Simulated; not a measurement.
# TbSb, HSE06: a self-consistent calculation at fixed positions

Program: an electronic-structure code (development build), plane waves with its own PAW datasets. The cell matches entry 9008738 of the Crystallography Open Database, at 1.020 times its volume per atom.

## Input

Lengths are in Å, energies in eV and positions fractional. Keys for the starting density, mixing and convergence are left out.

```yaml
crystal:
  lattice:
    - [0.0, 3.111167, 3.111167]
    - [3.111167, 0.0, 3.111167]
    - [3.111167, 3.111167, 0.0]
  atoms:
    - { symbol: Tb, position: [0.5, 0.5, 0.5] }
    - { symbol: Sb, position: [0.0, 0.0, 0.0] }
kpoints:
  mp_grid: { grid: [3, 3, 3], shift: [0, 0, 0] }
magnetization:
  spin_polarized: false
scf:
  occupations: { method: gaussian, width: 0.014 }
hamiltonian:
  pseudopotentials: { kind: paw }
  xc: hse06
basis:
  ecutwfc: 420
```

## Result

The hybrid ran on the mesh above. Its free energy and density were then corrected to a 5×5×5 mesh, by adding the change that a PBE run showed between the two meshes.

- Free energy: -16429.6551 eV per cell, -8214.8276 eV per atom (its zero depends on the PAW datasets)
- Valence electrons: 34
- Spin: not polarised

Electrons near each atom are the smooth valence density's integral over a sphere (radii in Å: Tb 1.40, Sb 1.40). The spheres may overlap, only waves up to 11 Å⁻¹ are summed, and the values aren't ionic charges.

| Atom | Electrons |
|---|---|
| Tb 1 | 16.61 |
| Sb 2 | 13.33 |

Long-wave Fourier components of the smooth valence density, as its integral over the cell times exp(-iG·r), in electrons:

| h k l | d, Å | Re | Im |
|---|---|---|---|
| 0 0 1 | 3.592 | -2.70 | 0.00 |
| 0 1 0 | 3.592 | -2.66 | 0.00 |
| 1 0 0 | 3.592 | -2.70 | 0.00 |
| 1 1 1 | 3.592 | -2.70 | 0.00 |
| 0 1 1 | 3.111 | 20.9 | 0.00 |
| 1 0 1 | 3.111 | 20.9 | 0.00 |
| 1 1 0 | 3.111 | 20.9 | 0.00 |
| 0 1 -1 | 2.200 | 15.1 | 0.00 |
| 1 0 -1 | 2.200 | 15.1 | 0.00 |
| 1 1 2 | 2.200 | 15.1 | 0.00 |
| 1 2 1 | 2.200 | 15.1 | 0.00 |
| 1 -1 0 | 2.200 | 15.1 | 0.00 |
| 2 1 1 | 2.200 | 15.1 | 0.00 |
| 0 1 2 | 1.876 | -1.67 | 0.00 |

A later search on this cell and these settings reached a lower state, so the state above isn't the ground state.
